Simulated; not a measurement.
# CsHgN3O6, PBE: a self-consistent calculation at fixed positions

Program: an electronic-structure code (development build), plane waves with its own PAW datasets. The cell matches entry 1010350 of the Crystallography Open Database, at 1.029 times its volume per atom.

## Input

Lengths are in Å, energies in eV and positions fractional. Keys for the starting density, mixing and convergence are left out.

```yaml
crystal:
  lattice:
    - [5.52687, 0.0, 0.0]
    - [0.0, 5.52687, 0.0]
    - [0.0, 0.0, 5.52687]
  atoms:
    - { symbol: Cs, position: [0.0, 0.0, 0.0] }
    - { symbol: Hg, position: [0.5, 0.5, 0.5] }
    - { symbol: "N", position: [0.0, 0.5, 0.5] }
    - { symbol: "N", position: [0.5, 0.0, 0.5] }
    - { symbol: "N", position: [0.5, 0.5, 0.0] }
    - { symbol: O, position: [0.0, 0.24, 0.5] }
    - { symbol: O, position: [0.0, 0.76, 0.5] }
    - { symbol: O, position: [0.5, 0.0, 0.24] }
    - { symbol: O, position: [0.5, 0.0, 0.76] }
    - { symbol: O, position: [0.24, 0.5, 0.0] }
    - { symbol: O, position: [0.76, 0.5, 0.0] }
kpoints:
  mp_grid: { grid: [3, 3, 3], shift: [0.5, 0.5, 0.5] }
magnetization:
  spin_polarized: false
scf:
  occupations: { method: fermi_dirac }
  lower_state_search: "off"
hamiltonian:
  pseudopotentials: { kind: paw }
  xc: pbe
basis:
  ecutwfc: 420
```

## Result

- Free energy: -24016.9196 eV per cell, -2183.3563 eV per atom (its zero depends on the PAW datasets)
- Energy extrapolated to zero smearing: -24016.6534 eV per cell
- Valence electrons: 80
- k-points at the start of the run: 4
- Spin: not polarised

Electrons near each atom are the smooth valence density's integral over a sphere (radii in Å: Cs 1.40, Hg 1.40, N 1.02, O 0.95). The spheres may overlap, only waves up to 11 Å⁻¹ are summed, and the values aren't ionic charges.

| Atom | Electrons |
|---|---|
| Cs 1 | 6.71 |
| Hg 2 | 18.45 |
| N 3 | 4.91 |
| N 4 | 4.91 |
| N 5 | 4.91 |
| O 6 | 5.50 |
| O 7 | 5.50 |
| O 8 | 5.50 |
| O 9 | 5.50 |
| O 10 | 5.50 |
| O 11 | 5.50 |

Long-wave Fourier components of the smooth valence density, as its integral over the cell times exp(-iG·r), in electrons:

| h k l | d, Å | Re | Im |
|---|---|---|---|
| 0 0 1 | 5.527 | -14.4 | 0.00 |
| 0 1 0 | 5.527 | -14.4 | 0.00 |
| 1 0 0 | 5.527 | -14.4 | 0.00 |
| 0 1 1 | 3.908 | 5.96 | 0.00 |
| 0 1 -1 | 3.908 | 5.96 | 0.00 |
| 1 0 1 | 3.908 | 5.96 | 0.00 |
| 1 0 -1 | 3.908 | 5.96 | 0.00 |
| 1 1 0 | 3.908 | 5.96 | 0.00 |
| 1 -1 0 | 3.908 | 5.96 | 0.00 |
| 1 1 1 | 3.191 | -1.75 | 0.00 |
| 1 1 -1 | 3.191 | -1.75 | 0.00 |
| 1 -1 1 | 3.191 | -1.75 | 0.00 |
| 1 -1 -1 | 3.191 | -1.75 | 0.00 |
| 0 0 2 | 2.763 | 30.6 | 0.00 |

This state isn't known to be the ground state.
